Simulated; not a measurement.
# Bi2O4Br2Sr2, PBE0: a self-consistent calculation at fixed positions

Program: an electronic-structure code (development build), plane waves with its own PAW datasets. The cell is strained, with displaced atoms. It was generated, and needn't be a real material.

## Input

Lengths are in Å, energies in eV and positions fractional. Keys for the starting density, mixing and convergence are left out.

```yaml
crystal:
  lattice:
    - [5.91902, -0.046279, -0.045393]
    - [3.010962, -6.449332, -0.01633]
    - [0.044436, 0.005605, -5.593363]
  atoms:
    - { symbol: Bi, position: [0.076851, 0.833603, 0.757257] }
    - { symbol: Bi, position: [0.924592, 0.152671, 0.242911] }
    - { symbol: O, position: [0.232988, 0.009978, 0.978637] }
    - { symbol: O, position: [0.791682, 0.974553, 0.49496] }
    - { symbol: O, position: [0.75405, 0.986036, 0.995203] }
    - { symbol: O, position: [0.270851, 0.000781, 0.498625] }
    - { symbol: Br, position: [0.736212, 0.50056, 0.75679] }
    - { symbol: Br, position: [0.245778, 0.496852, 0.242771] }
    - { symbol: Sr, position: [0.406294, 0.215801, 0.723997] }
    - { symbol: Sr, position: [0.611179, 0.799762, 0.271758] }
kpoints:
  mp_grid: { grid: [2, 2, 2], shift: [0, 0, 0] }
magnetization:
  spin_polarized: false
scf:
  occupations: { method: fermi_dirac }
hamiltonian:
  pseudopotentials: { kind: paw }
  xc: pbe0
basis:
  ecutwfc: 420
```

## Result

The hybrid ran on the mesh above. Its free energy and density were then corrected to a 4×3×3 mesh, by adding the change that a PBE run showed between the two meshes.

- Free energy: -39735.3491 eV per cell, -3973.5349 eV per atom (its zero depends on the PAW datasets)
- Valence electrons: 88
- k-points at the start of the run: 8
- Spin: not polarised

Electrons near each atom are the smooth valence density's integral over a sphere (radii in Å: Bi 1.40, O 0.95, Br 1.40, Sr 1.40). The spheres may overlap, only waves up to 11 Å⁻¹ are summed, and the values aren't ionic charges.

| Atom | Electrons |
|---|---|
| Bi 1 | 12.73 |
| Bi 2 | 12.65 |
| O 3 | 5.66 |
| O 4 | 5.74 |
| O 5 | 5.69 |
| O 6 | 5.67 |
| Br 7 | 6.11 |
| Br 8 | 6.11 |
| Sr 9 | 8.05 |
| Sr 10 | 8.15 |

Long-wave Fourier components of the smooth valence density, as the integral over the cell of the density times exp(-iG·r), in electrons:

| h k l | d, Å | Re | Im |
|---|---|---|---|
| 0 1 0 | 6.426 | 29.0 | 1.35 |
| 0 0 1 | 5.593 | -0.77 | 0.67 |
| 1 1 0 | 5.408 | 8.51 | 1.95 |
| 1 0 0 | 5.343 | 10.0 | 0.38 |
| 0 1 -1 | 4.223 | 4.82 | 0.23 |
| 0 1 1 | 4.214 | -5.67 | -1.18 |
| 1 1 1 | 3.914 | -5.75 | 0.87 |
| 1 0 1 | 3.893 | 10.6 | -0.59 |
| 1 1 -1 | 3.862 | 10.2 | -1.12 |
| 1 0 -1 | 3.835 | -6.17 | 1.09 |
| 1 2 0 | 3.496 | 2.87 | -0.68 |
| 1 -1 0 | 3.444 | 8.45 | -0.41 |
| 0 2 0 | 3.213 | 9.34 | 2.03 |
| 1 2 1 | 2.975 | -29.3 | -0.51 |

This state isn't known to be the ground state.
